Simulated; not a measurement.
# In6Tb2, PBE: a self-consistent calculation at fixed positions

Program: an electronic-structure code (development build), plane waves with its own PAW datasets. The cell matches entry 2310952 of the Crystallography Open Database, at 0.980 times its volume per atom.

## Input

Lengths are in Å, energies in eV and positions fractional. Keys for the starting density, mixing and convergence are left out.

```yaml
crystal:
  lattice:
    - [4.5584393, 4.5584393, 0.0]
    - [4.5584393, -4.5584393, 0.0]
    - [0.0, 0.0, 4.5584393]
  atoms:
    - { symbol: In, position: [0.25, 0.75, 0.5] }
    - { symbol: In, position: [0.75, 0.25, 0.5] }
    - { symbol: In, position: [0.25, 0.25, 0.5] }
    - { symbol: In, position: [0.75, 0.75, 0.5] }
    - { symbol: In, position: [0.0, 0.5, 0.0] }
    - { symbol: In, position: [0.5, 0.0, 0.0] }
    - { symbol: Tb, position: [0.0, 0.0, 0.0], spin: 6.0 }
    - { symbol: Tb, position: [0.5, 0.5, 0.0], spin: -6.0 }
kpoints:
  mp_grid: { grid: [3, 3, 4], shift: [0.5, 0.5, 0.5] }
magnetization:
  spin_polarized: true
scf:
  occupations: { method: fermi_dirac, width: 0.1293 }
hamiltonian:
  pseudopotentials: { kind: paw }
  xc: pbe
basis:
  ecutwfc: 420
```

## Result

- Free energy: -53478.1526 eV per cell, -6684.7691 eV per atom (its zero depends on the PAW datasets)
- Energy extrapolated to zero smearing: -53477.8265 eV per cell
- Valence electrons: 116
- k-points at the start of the run: 6
- Spin: collinear
- Total spin moment of the cell: about 0.0 μB

Electrons near each atom are the smooth valence density's integral over a sphere (radii in Å: In 1.40, Tb 1.40). The spheres may overlap, only waves up to 11 Å⁻¹ are summed, and the values aren't ionic charges. The spin moments are the program's own, from other spheres that don't overlap.

| Atom | Electrons | Spin moment, μB |
|---|---|---|
| In 1 | 11.52 | 0.00 |
| In 2 | 11.52 | 0.00 |
| In 3 | 11.52 | 0.00 |
| In 4 | 11.52 | 0.00 |
| In 5 | 11.52 | 0.00 |
| In 6 | 11.52 | 0.00 |
| Tb 7 | 16.83 | 5.85 |
| Tb 8 | 16.83 | -5.85 |

Long-wave Fourier components of the smooth valence density, as its integral over the cell times exp(-iG·r), in electrons:

| h k l | d, Å | Re | Im |
|---|---|---|---|
| 0 0 1 | 4.558 | 9.72 | 0.00 |
| 1 1 0 | 4.558 | 9.72 | 0.00 |
| 1 -1 0 | 4.558 | 9.72 | 0.00 |
| 0 2 0 | 3.223 | 8.12 | 0.00 |
| 1 1 1 | 3.223 | 8.11 | 0.00 |
| 1 1 -1 | 3.223 | 8.11 | 0.00 |
| 1 -1 1 | 3.223 | 8.11 | 0.00 |
| 1 -1 -1 | 3.223 | 8.11 | 0.00 |
| 2 0 0 | 3.223 | 8.12 | 0.00 |
| 0 2 1 | 2.632 | 60.4 | 0.00 |
| 0 2 -1 | 2.632 | 60.4 | 0.00 |
| 2 0 1 | 2.632 | 60.4 | 0.00 |
| 2 0 -1 | 2.632 | 60.4 | 0.00 |
| 0 0 2 | 2.279 | 51.7 | 0.00 |

This state isn't known to be the ground state. An open f shell has many self-consistent states, and a run often ends in a higher one.
